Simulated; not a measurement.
# As2Os2Gd, PBE: a self-consistent calculation at fixed positions

Program: an electronic-structure code (development build), plane waves with its own PAW datasets. The cell is a known structure type with other elements put in, then strained and with its atoms displaced. It was generated, and needn't be a real material.

## Input

Lengths are in Å, energies in eV and positions fractional. Keys for the starting density, mixing and convergence are left out.

```yaml
crystal:
  lattice:
    - [-0.037266, 4.49235, -0.01644]
    - [4.500782, -0.037266, -0.098278]
    - [2.347353, 2.24688, -5.200473]
  atoms:
    - { symbol: As, position: [0.41534, 0.39189, 0.181016] }
    - { symbol: As, position: [0.636856, 0.680837, 0.729352] }
    - { symbol: Os, position: [0.694821, 0.241213, 0.487075] }
    - { symbol: Os, position: [0.30061, 0.804164, 0.442339] }
    - { symbol: Gd, position: [0.005146, 0.011164, 0.969694] }
kpoints:
  mp_grid: { grid: [5, 5, 4], shift: [0.0, 0.0, 0.0] }
magnetization:
  spin_polarized: true
scf:
  occupations: { method: gaussian, width: 0.0807 }
hamiltonian:
  pseudopotentials: { kind: paw }
  xc: pbe
basis:
  ecutwfc: 420
```

## Result

- Free energy: -41813.0904 eV per cell, -8362.6181 eV per atom (its zero depends on the PAW datasets)
- Energy extrapolated to zero smearing: -41813.0852 eV per cell
- Valence electrons: 80
- k-points at the start of the run: 51
- Spin: collinear
- Total spin moment of the cell: about 6.9 μB

Electrons near each atom are the smooth valence density's integral over a sphere (radii in Å: As 1.40, Os 1.40, Gd 1.40). The spheres may overlap, only waves up to 11 Å⁻¹ are summed, and the values aren't ionic charges. The spin moments are the program's own, from other spheres that don't overlap.

| Atom | Electrons | Spin moment, μB |
|---|---|---|
| As 1 | 14.38 | -0.01 |
| As 2 | 14.44 | -0.01 |
| Os 3 | 14.79 | -0.02 |
| Os 4 | 14.71 | -0.02 |
| Gd 5 | 15.60 | 6.89 |

Long-wave Fourier components of the smooth valence density, as its integral over the cell times exp(-iG·r), in electrons:

| h k l | d, Å | Re | Im |
|---|---|---|---|
| 0 0 1 | 5.139 | -7.40 | -1.89 |
| 0 1 1 | 4.189 | -9.13 | 0.38 |
| 1 0 1 | 4.128 | -0.47 | 1.00 |
| 1 0 0 | 4.104 | -12.7 | 2.43 |
| 0 1 0 | 4.054 | 3.32 | 1.72 |
| 1 -1 0 | 3.205 | 12.3 | -1.30 |
| 1 1 1 | 3.152 | 13.4 | -2.98 |
| 0 1 2 | 2.786 | 14.2 | 4.74 |
| 1 -1 -1 | 2.752 | 31.8 | -3.93 |
| 1 0 2 | 2.735 | 17.5 | 6.84 |
| 1 1 2 | 2.732 | 30.3 | 8.61 |
| 1 0 -1 | 2.714 | 25.2 | -7.75 |
| 1 -1 1 | 2.688 | 23.0 | 7.67 |
| 0 1 -1 | 2.669 | 15.0 | -6.65 |

This state isn't known to be the ground state.
